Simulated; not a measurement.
# Mn2, PBE: a self-consistent calculation at fixed positions

Program: an electronic-structure code (development build), plane waves with its own PAW datasets. The cell is a known structure type with other elements put in, at an estimated volume. It was generated, and needn't be a real material.

## Input

Lengths are in Å, energies in eV and positions fractional. Keys for the starting density, mixing and convergence are left out.

```yaml
crystal:
  lattice:
    - [2.89704944, 0.0, 0.0]
    - [0.0, 2.89704944, 0.0]
    - [0.0, 0.0, 2.89704944]
  atoms:
    - { symbol: Mn, position: [0.0, 0.0, 0.0], spin: 4.18, spin_axis: [-0.14284, 0.65326, 0.74354] }
    - { symbol: Mn, position: [0.5, 0.5, 0.5], spin: 4.18, spin_axis: [-0.37168, 0.18807, -0.90911] }
kpoints:
  mp_grid: { grid: [6, 6, 6], shift: [0.5, 0.5, 0.5] }
magnetization:
  noncollinear: true
  spin_orbit: false
scf:
  occupations: { method: fermi_dirac }
hamiltonian:
  pseudopotentials: { kind: paw }
  xc: pbe
basis:
  ecutwfc: 420
```

## Result

The moments were held by a constraint that the input above leaves out: spin_locking {"lock_directions": true}.

- Free energy: -7797.3804 eV per cell, -3898.6902 eV per atom (its zero depends on the PAW datasets)
- Energy extrapolated to zero smearing: -7797.3060 eV per cell
- Valence electrons: 30
- k-points at the start of the run: 10
- Spin: spinor wavefunctions
- Total spin moment of the cell: about (-1.1, 1.8, -0.4) μB

Electrons near each atom are the smooth valence density's integral over a sphere (radii in Å: Mn 1.40). The spheres may overlap, only waves up to 11 Å⁻¹ are summed, and the values aren't ionic charges. The spin moments are the program's own, under a smooth weight round each atom that overlaps its neighbours', so an atom can show some of a neighbour's spin and they needn't add up to the total.

| Atom | Electrons | Spin moment (x, y, z), μB |
|---|---|---|
| Mn 1 | 14.80 | -0.31, 1.34, 1.47 |
| Mn 2 | 14.80 | -0.76, 0.41, -1.81 |

Long-wave Fourier components of the smooth valence density, as its integral over the cell times exp(-iG·r), in electrons:

| h k l | d, Å | Re | Im |
|---|---|---|---|
| 0 1 1 | 2.049 | 15.2 | 0.00 |
| 0 1 -1 | 2.049 | 15.2 | 0.00 |
| 1 0 1 | 2.049 | 15.2 | 0.00 |
| 1 0 -1 | 2.049 | 15.2 | 0.00 |
| 1 1 0 | 2.049 | 15.2 | 0.00 |
| 1 -1 0 | 2.049 | 15.2 | 0.00 |
| 0 0 2 | 1.448 | 9.82 | 0.00 |
| 0 2 0 | 1.448 | 9.82 | 0.00 |
| 2 0 0 | 1.448 | 9.82 | 0.00 |
| 1 1 2 | 1.183 | 6.57 | 0.00 |
| 1 1 -2 | 1.183 | 6.57 | 0.00 |
| 1 2 1 | 1.183 | 6.57 | 0.00 |
| 1 2 -1 | 1.183 | 6.57 | 0.00 |
| 1 -2 1 | 1.183 | 6.57 | 0.00 |
